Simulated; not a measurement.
# CdPr3, a composed functional: a self-consistent calculation at fixed positions

Program: an electronic-structure code (development build), plane waves with its own PAW datasets. The cell is a known structure type with other elements put in, then strained and with its atoms displaced. It was generated, and needn't be a real material.

## Input

Lengths are in Å, energies in eV and positions fractional. Keys for the starting density, mixing and convergence are left out.

```yaml
crystal:
  lattice:
    - [4.841476, 0.157254, 0.041621]
    - [0.157254, 5.159677, -0.231026]
    - [0.041621, -0.231026, 4.765885]
  atoms:
    - { symbol: Cd, position: [0.037897, 0.041756, 0.016572] }
    - { symbol: Pr, position: [0.004319, 0.483908, 0.469715] }
    - { symbol: Pr, position: [0.552551, 0.998176, 0.514943] }
    - { symbol: Pr, position: [0.477279, 0.516032, 0.954982] }
kpoints:
  mp_grid: { grid: [4, 4, 4], shift: [0.0, 0.0, 0.5] }
magnetization:
  spin_polarized: false
scf:
  occupations: { method: fermi_dirac }
  lower_state_search: "off"
hamiltonian:
  pseudopotentials: { kind: paw }
  xc:
    exchange: { pbe: { weight: 1.0, kappa: 1.234, mu: 0.2675 } }
    correlation: { pbe: { weight: 1.0, beta: 0.0722 } }
basis:
  ecutwfc: 420
```

## Result

- Free energy: -29271.6992 eV per cell, -7317.9248 eV per atom (its zero depends on the PAW datasets)
- Energy extrapolated to zero smearing: -29271.1435 eV per cell
- Valence electrons: 59
- k-points at the start of the run: 32
- Spin: not polarised

Electrons near each atom are the smooth valence density's integral over a sphere (radii in Å: Cd 1.40, Pr 1.40). The spheres may overlap, only waves up to 11 Å⁻¹ are summed, and the values aren't ionic charges.

| Atom | Electrons |
|---|---|
| Cd 1 | 18.82 |
| Pr 2 | 10.55 |
| Pr 3 | 10.51 |
| Pr 4 | 10.54 |

Long-wave Fourier components of the smooth valence density, as its integral over the cell times exp(-iG·r), in electrons:

| h k l | d, Å | Re | Im |
|---|---|---|---|
| 0 1 0 | 5.134 | 7.30 | -4.40 |
| 1 0 0 | 4.834 | 7.96 | -2.60 |
| 0 0 1 | 4.750 | 7.62 | -0.09 |
| 0 1 -1 | 3.662 | 8.39 | -1.10 |
| 1 1 0 | 3.638 | 6.57 | -5.24 |
| 1 0 1 | 3.425 | 7.31 | -11.4 |
| 1 -1 0 | 3.412 | 8.32 | 4.94 |
| 1 0 -1 | 3.352 | 7.97 | -1.13 |
| 0 1 1 | 3.334 | 6.98 | -4.00 |
| 1 1 -1 | 2.961 | 28.3 | -8.28 |
| 1 -1 1 | 2.879 | 27.5 | -0.28 |
| 1 1 1 | 2.821 | 24.9 | -6.39 |
| 1 -1 -1 | 2.674 | 25.7 | -1.20 |
| 0 2 0 | 2.567 | 23.1 | -5.87 |

This state isn't known to be the ground state.
